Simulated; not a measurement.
# BF4, Hartree-Fock: a self-consistent calculation at fixed positions

Program: an electronic-structure code (development build), plane waves with its own PAW datasets. The cell is a known structure type with other elements put in, at an estimated volume. It was generated, and needn't be a real material.

## Input

Lengths are in Å, energies in eV and positions fractional. Keys for the starting density, mixing and convergence are left out.

```yaml
crystal:
  lattice:
    - [-2.568306, 2.568306, 2.568306]
    - [2.568306, -2.568306, 2.568306]
    - [2.568306, 2.568306, -2.568306]
  atoms:
    - { symbol: B, position: [0.0, 0.0, 0.0] }
    - { symbol: F, position: [0.344, 0.344, 0.344] }
    - { symbol: F, position: [0.656, 0.0, 0.0] }
    - { symbol: F, position: [0.0, 0.0, 0.656] }
    - { symbol: F, position: [0.0, 0.656, 0.0] }
kpoints:
  mp_grid: { grid: [3, 3, 3], shift: [0, 0, 0] }
magnetization:
  spin_polarized: false
scf:
  occupations: { method: fermi_dirac }
hamiltonian:
  pseudopotentials: { kind: paw }
  xc: hf
basis:
  ecutwfc: 420
```

## Result

The hybrid ran on the mesh above. Its free energy and density were then corrected to a 5×5×5 mesh, by adding the change that a PBE run showed between the two meshes.

- Free energy: -3342.8865 eV per cell, -668.5773 eV per atom (its zero depends on the PAW datasets)
- Valence electrons: 31
- k-points at the start of the run: 4
- Spin: not polarised

Electrons near each atom are the smooth valence density's integral over a sphere (radii in Å: B 1.15, F 0.96). The spheres may overlap, only waves up to 11 Å⁻¹ are summed, and the values aren't ionic charges.

| Atom | Electrons |
|---|---|
| B 1 | 3.94 |
| F 2 | 6.70 |
| F 3 | 6.70 |
| F 4 | 6.70 |
| F 5 | 6.70 |

Long-wave Fourier components of the smooth valence density, as its integral over the cell times exp(-iG·r), in electrons:

| h k l | d, Å | Re | Im |
|---|---|---|---|
| 0 0 1 | 3.632 | 6.43 | 0.00 |
| 0 1 0 | 3.632 | 6.43 | 0.00 |
| 0 1 -1 | 3.632 | 6.43 | 0.00 |
| 1 0 0 | 3.632 | 6.43 | 0.00 |
| 1 0 -1 | 3.632 | 6.43 | 0.00 |
| 1 -1 0 | 3.632 | 6.43 | 0.00 |
| 1 1 -1 | 2.568 | -10.3 | 0.00 |
| 1 -1 1 | 2.568 | -10.3 | 0.00 |
| 1 -1 -1 | 2.568 | -10.3 | 0.00 |
| 0 1 1 | 2.097 | -1.66 | 10.8 |
| 0 1 -2 | 2.097 | -1.66 | 10.8 |
| 0 2 -1 | 2.097 | -1.66 | -10.8 |
| 1 0 1 | 2.097 | -1.66 | 10.8 |
| 1 0 -2 | 2.097 | -1.66 | 10.8 |

This state isn't known to be the ground state.
